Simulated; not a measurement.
# F2Ba2O2Pd, r2SCAN: a self-consistent calculation at fixed positions

Program: an electronic-structure code (development build), plane waves with its own PAW datasets. The cell is strained, with displaced atoms. It was generated, and needn't be a real material.

## Input

Lengths are in Å, energies in eV and positions fractional. Keys for the starting density, mixing and convergence are left out.

```yaml
crystal:
  lattice:
    - [0.024211, 3.940008, -0.065268]
    - [4.142601, 0.024211, 0.070502]
    - [1.963802, 2.092833, -6.76283]
  atoms:
    - { symbol: F, position: [0.771717, 0.323543, 0.470682] }
    - { symbol: F, position: [0.228269, 0.779827, 0.528093] }
    - { symbol: Ba, position: [0.341094, 0.308574, 0.290678] }
    - { symbol: Ba, position: [0.674038, 0.685465, 0.722115] }
    - { symbol: O, position: [0.503294, 0.990968, 0.003984] }
    - { symbol: O, position: [0.002401, 0.438912, 0.010075] }
    - { symbol: Pd, position: [0.020795, 0.973172, 0.989594] }
kpoints:
  mp_grid: { grid: [5, 5, 3], shift: [0.5, 0.5, 0.5] }
magnetization:
  spin_polarized: false
scf:
  occupations: { method: fermi_dirac }
  lower_state_search: "off"
hamiltonian:
  pseudopotentials: { kind: paw }
  xc: r2scan
basis:
  ecutwfc: 500
```

## Result

- Free energy: -21678.0118 eV per cell, -3096.8588 eV per atom (its zero depends on the PAW datasets)
- Energy extrapolated to zero smearing: -21677.9832 eV per cell
- Valence electrons: 64
- k-points at the start of the run: 38
- Spin: not polarised

Electrons near each atom are the smooth valence density's integral over a sphere (radii in Å: F 0.96, Ba 1.40, O 0.95, Pd 1.40). The spheres may overlap, only waves up to 11 Å⁻¹ are summed, and the values aren't ionic charges.

| Atom | Electrons |
|---|---|
| F 1 | 6.81 |
| F 2 | 6.83 |
| Ba 3 | 7.54 |
| Ba 4 | 7.54 |
| O 5 | 5.74 |
| O 6 | 5.68 |
| Pd 7 | 17.66 |

Long-wave Fourier components of the smooth valence density, as the integral over the cell of the density times exp(-iG·r), in electrons:

| h k l | d, Å | Re | Im |
|---|---|---|---|
| 0 0 1 | 6.760 | 11.3 | 0.63 |
| 0 1 0 | 3.998 | 8.29 | 1.09 |
| 0 1 1 | 3.921 | 4.46 | 2.10 |
| 1 0 1 | 3.815 | 6.63 | -0.39 |
| 1 0 0 | 3.748 | 9.95 | -1.50 |
| 0 0 2 | 3.380 | 25.3 | 1.50 |
| 0 1 -1 | 3.103 | 22.9 | -1.15 |
| 1 0 2 | 3.015 | 14.8 | -1.02 |
| 0 1 2 | 2.997 | 18.5 | 1.21 |
| 1 0 -1 | 2.918 | 13.9 | -2.06 |
| 1 1 1 | 2.872 | -1.93 | 2.82 |
| 1 -1 0 | 2.835 | -1.83 | -5.11 |
| 1 -1 1 | 2.660 | 10.1 | 3.34 |
| 1 1 0 | 2.643 | 8.60 | -4.33 |

This state isn't known to be the ground state.
